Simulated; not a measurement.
# Cu2O4Cs2, r2SCAN +U with spin-orbit coupling: a self-consistent calculation at fixed positions

Program: an electronic-structure code (development build), plane waves with its own PAW datasets. The cell matches entry 1527507 of the Crystallography Open Database, at 1.019 times its volume per atom.

## Input

Lengths are in Å, energies in eV and positions fractional. Keys for the starting density, mixing and convergence are left out.

```yaml
crystal:
  lattice:
    - [5.25344, 0.0, 0.0]
    - [2.62672, -6.134045, 0.0]
    - [0.0, 0.0, -5.464785]
  atoms:
    - { symbol: Cu, position: [0.0, 0.0, 0.75], spin: 1, spin_axis: [0.0, 0.0, -1.0] }
    - { symbol: Cu, position: [0.0, 0.0, 0.25], spin: 1, spin_axis: [0.0, 0.0, -1.0] }
    - { symbol: O, position: [0.103, 0.794, 0.0] }
    - { symbol: O, position: [0.897, 0.206, 0.5] }
    - { symbol: O, position: [0.897, 0.206, 0.0] }
    - { symbol: O, position: [0.103, 0.794, 0.5] }
    - { symbol: Cs, position: [0.319, 0.362, 0.75] }
    - { symbol: Cs, position: [0.681, 0.638, 0.25] }
kpoints:
  mp_grid: { grid: [4, 3, 4], shift: [0.0, 0.0, 0.0] }
magnetization:
  noncollinear: true
  spin_orbit: true
scf:
  occupations: { method: fermi_dirac }
hamiltonian:
  pseudopotentials: { kind: paw_fr }
  xc: r2scan
  hubbard:
    projectors: all-electron-ortho-atomic
    sites: [{ species: Cu, l: d, u_eff: 1.55 }]
basis:
  ecutwfc: 500
```

## Result

- Free energy: -26877.2276 eV per cell, -3359.6535 eV per atom (its zero depends on the PAW datasets)
- Energy extrapolated to zero smearing: -26877.2269 eV per cell
- Valence electrons: 80
- k-points at the start of the run: 21
- Spin: spinor wavefunctions, with every site's spin moment under 0.01 μB

Electrons near each atom are the smooth valence density's integral over a sphere (radii in Å: Cu 1.40, O 0.95, Cs 1.40). The spheres may overlap, only waves up to 11 Å⁻¹ are summed, and the values aren't ionic charges.

| Atom | Electrons |
|---|---|
| Cu 1 | 19.63 |
| Cu 2 | 19.63 |
| O 3 | 5.62 |
| O 4 | 5.62 |
| O 5 | 5.62 |
| O 6 | 5.62 |
| Cs 7 | 6.71 |
| Cs 8 | 6.71 |

Eigenvalues of the Hubbard occupation matrices (spin and orbital together):

- Cu 1 3d: 0.64 0.64 0.97 0.97 0.99 0.99 0.99 0.99 0.99 0.99
- Cu 2 3d: 0.64 0.64 0.97 0.97 0.99 0.99 0.99 0.99 0.99 0.99

Long-wave Fourier components of the smooth valence density, as its integral over the cell times exp(-iG·r), in electrons:

| h k l | d, Å | Re | Im |
|---|---|---|---|
| 0 1 0 | 6.134 | 32.6 | 0.00 |
| 1 0 0 | 4.829 | 46.4 | 0.00 |
| 1 1 0 | 4.829 | 46.4 | 0.00 |
| 0 1 1 | 4.080 | 7.38 | 0.00 |
| 0 1 -1 | 4.080 | -7.38 | 0.00 |
| 1 0 1 | 3.619 | 7.53 | 0.00 |
| 1 0 -1 | 3.619 | -7.53 | 0.00 |
| 1 1 1 | 3.619 | -7.53 | 0.00 |
| 1 1 -1 | 3.619 | 7.53 | 0.00 |
| 1 2 0 | 3.227 | 29.4 | 0.00 |
| 1 -1 0 | 3.227 | 29.4 | 0.00 |
| 0 2 0 | 3.067 | 12.2 | 0.00 |
| 1 2 1 | 2.779 | 1.34 | 0.00 |
| 1 2 -1 | 2.779 | -1.34 | 0.00 |

This state isn't known to be the ground state.
